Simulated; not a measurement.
# O3PbTi, PBE with spin-orbit coupling: a self-consistent calculation at fixed positions

Program: an electronic-structure code (development build), plane waves with its own PAW datasets. The cell is strained, with displaced atoms. It was generated, and needn't be a real material.

## Input

Lengths are in Å, energies in eV and positions fractional. Keys for the starting density, mixing and convergence are left out.

```yaml
crystal:
  lattice:
    - [3.93652481, 0.04878296, 0.04615188]
    - [0.04878296, 3.90418425, -0.0063939]
    - [0.04888158, -0.00677207, 4.12067245]
  atoms:
    - { symbol: O, position: [0.49339439, 0.01413919, 0.61192993] }
    - { symbol: O, position: [0.98066857, 0.49003068, 0.60407729] }
    - { symbol: O, position: [0.51421375, 0.50517558, 0.14128461] }
    - { symbol: Pb, position: [0.00606024, 0.02041225, 0.9818377] }
    - { symbol: Ti, position: [0.49398243, 0.50411812, 0.53393639], spin: 1, spin_axis: [0.01186, -0.00164, 0.99993] }
kpoints:
  mp_grid: { grid: [5, 5, 5], shift: [0.5, 0.5, 0.0] }
magnetization:
  noncollinear: true
  spin_orbit: true
scf:
  occupations: { method: fermi_dirac }
hamiltonian:
  pseudopotentials: { kind: paw_fr }
  xc: pbe
basis:
  ecutwfc: 420
```

## Result

- Free energy: -16150.4735 eV per cell, -3230.0947 eV per atom (its zero depends on the PAW datasets)
- Energy extrapolated to zero smearing: -16150.4735 eV per cell
- Valence electrons: 44
- k-points at the start of the run: 125
- Spin: spinor wavefunctions, with every site's spin moment under 0.01 μB

Electrons near each atom are the smooth valence density's integral over a sphere (radii in Å: O 0.95, Pb 1.40, Ti 1.40). The spheres may overlap, only waves up to 11 Å⁻¹ are summed, and the values aren't ionic charges.

| Atom | Electrons |
|---|---|
| O 1 | 5.72 |
| O 2 | 5.71 |
| O 3 | 5.81 |
| Pb 4 | 11.88 |
| Ti 5 | 12.61 |

Long-wave Fourier components of the smooth valence density, as the integral over the cell of the density times exp(-iG·r), in electrons:

| h k l | d, Å | Re | Im |
|---|---|---|---|
| 0 0 1 | 4.120 | -3.89 | 5.39 |
| 1 0 0 | 3.935 | -4.36 | 0.20 |
| 0 1 0 | 3.903 | -4.42 | -1.57 |
| 1 0 1 | 2.880 | 11.2 | 2.47 |
| 0 1 -1 | 2.839 | 10.5 | -3.29 |
| 0 1 1 | 2.828 | 11.7 | 2.39 |
| 1 0 -1 | 2.812 | 10.6 | -2.52 |
| 1 1 0 | 2.806 | 9.39 | -2.17 |
| 1 -1 0 | 2.737 | 9.20 | -0.03 |
| 1 1 1 | 2.335 | 7.76 | -6.47 |
| 1 1 -1 | 2.304 | 7.53 | 4.72 |
| 1 -1 1 | 2.300 | 7.81 | -5.04 |
| 1 -1 -1 | 2.260 | 7.30 | 5.97 |
| 0 0 2 | 2.060 | 9.54 | -10.3 |

This state isn't known to be the ground state.
